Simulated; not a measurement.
# I4, a composed functional: a self-consistent calculation at fixed positions

Program: an electronic-structure code (development build), plane waves with its own PAW datasets. The cell matches entry 9008595 of the Crystallography Open Database, at 0.996 times its volume per atom.

## Input

Lengths are in Å, energies in eV and positions fractional. Keys for the starting density, mixing and convergence are left out.

```yaml
crystal:
  lattice:
    - [-3.63001334, 0.0, 2.39170808]
    - [0.0, -9.77989728, 0.0]
    - [3.63001334, 0.0, 2.39170808]
  atoms:
    - { symbol: I, position: [0.1493, 0.8844, 0.1493] }
    - { symbol: I, position: [0.6493, 0.6156, 0.6493] }
    - { symbol: I, position: [0.8507, 0.1156, 0.8507] }
    - { symbol: I, position: [0.3507, 0.3844, 0.3507] }
kpoints:
  mp_grid: { grid: [5, 2, 5], shift: [0.0, 0.0, 0.0] }
magnetization:
  spin_polarized: false
scf:
  occupations: { method: fermi_dirac }
  lower_state_search: "off"
hamiltonian:
  pseudopotentials: { kind: paw }
  xc: { exchange: { slater: 0.56, pbe: 0.44 }, correlation: pbe }
basis:
  ecutwfc: 420
```

## Result

- Free energy: -29563.4271 eV per cell, -7390.8568 eV per atom (its zero depends on the PAW datasets)
- Energy extrapolated to zero smearing: -29563.4265 eV per cell
- Valence electrons: 68
- k-points at the start of the run: 18
- Spin: not polarised

Electrons near each atom are the smooth valence density's integral over a sphere (radii in Å: I 1.40). The spheres may overlap, only waves up to 11 Å⁻¹ are summed, and the values aren't ionic charges.

| Atom | Electrons |
|---|---|
| I 1 | 14.99 |
| I 2 | 14.99 |
| I 3 | 14.99 |
| I 4 | 14.99 |

Long-wave Fourier components of the smooth valence density, as its integral over the cell times exp(-iG·r), in electrons:

| h k l | d, Å | Re | Im |
|---|---|---|---|
| 0 2 0 | 4.890 | 6.45 | 0.00 |
| 0 1 1 | 3.698 | 20.7 | 0.00 |
| 0 1 -1 | 3.698 | 20.7 | 0.00 |
| 1 1 0 | 3.698 | 20.7 | 0.00 |
| 1 -1 0 | 3.698 | 20.7 | 0.00 |
| 1 0 -1 | 3.630 | 46.0 | 0.00 |
| 0 2 1 | 3.094 | 33.1 | 0.00 |
| 0 2 -1 | 3.094 | -33.1 | 0.00 |
| 1 2 0 | 3.094 | 33.1 | 0.00 |
| 1 -2 0 | 3.094 | -33.1 | 0.00 |
| 1 2 -1 | 2.915 | 4.70 | 0.00 |
| 1 -2 -1 | 2.915 | 4.70 | 0.00 |
| 0 3 1 | 2.526 | -11.8 | 0.00 |
| 0 3 -1 | 2.526 | -11.8 | 0.00 |

This state isn't known to be the ground state.
